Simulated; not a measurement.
# Al2Pt, a composed functional: a self-consistent calculation at fixed positions

Program: an electronic-structure code (development build), plane waves with its own PAW datasets. The cell is a known structure type with other elements put in, then strained and with its atoms displaced. It was generated, and needn't be a real material.

## Input

Lengths are in Å, energies in eV and positions fractional. Keys for the starting density, mixing and convergence are left out.

```yaml
crystal:
  lattice:
    - [3.449373, 0.016536, -0.003711]
    - [-1.710366, 3.032548, 0.031243]
    - [-0.00416, 0.03804, 3.851077]
  atoms:
    - { symbol: Al, position: [0.285922, 0.634617, 0.484515] }
    - { symbol: Al, position: [0.681185, 0.342682, 0.524193] }
    - { symbol: Pt, position: [0.973405, 0.991966, 0.049147] }
kpoints:
  mp_grid: { grid: [6, 6, 5], shift: [0.5, 0.5, 0.5] }
magnetization:
  spin_polarized: false
scf:
  occupations: { method: methfessel_paxton, width: 0.1867 }
  lower_state_search: "off"
hamiltonian:
  pseudopotentials: { kind: paw }
  xc:
    exchange: { pbe: { weight: 1.0, kappa: 1.249, mu: 0.1229 } }
    correlation: pbe
basis:
  ecutwfc: 420
```

## Result

- Free energy: -13411.4367 eV per cell, -4470.4789 eV per atom (its zero depends on the PAW datasets)
- Energy extrapolated to zero smearing: -13411.4373 eV per cell
- Valence electrons: 24
- k-points at the start of the run: 90
- Spin: not polarised

Electrons near each atom are the smooth valence density's integral over a sphere (radii in Å: Al 1.40, Pt 1.40). The spheres may overlap, only waves up to 11 Å⁻¹ are summed, and the values aren't ionic charges.

| Atom | Electrons |
|---|---|
| Al 1 | 3.21 |
| Al 2 | 3.15 |
| Pt 3 | 17.11 |

Long-wave Fourier components of the smooth valence density, as its integral over the cell times exp(-iG·r), in electrons:

| h k l | d, Å | Re | Im |
|---|---|---|---|
| 0 0 1 | 3.850 | 10.2 | -3.96 |
| 0 1 0 | 3.040 | 10.3 | 0.51 |
| 1 0 0 | 3.013 | 10.4 | 1.78 |
| 1 -1 0 | 2.988 | 10.2 | 1.25 |
| 0 1 1 | 2.409 | 8.31 | -2.18 |
| 1 0 1 | 2.381 | 8.23 | -1.20 |
| 1 -1 -1 | 2.374 | 7.61 | 3.46 |
| 1 0 -1 | 2.364 | 7.29 | 3.80 |
| 0 1 -1 | 2.364 | 7.79 | 2.93 |
| 1 -1 1 | 2.347 | 8.05 | -1.58 |
| 0 0 2 | 1.925 | 4.59 | -3.44 |
| 1 1 0 | 1.755 | 4.32 | 0.97 |
| 1 -2 0 | 1.740 | 4.37 | 0.33 |
| 2 -1 0 | 1.725 | 4.05 | 1.25 |

This state isn't known to be the ground state.
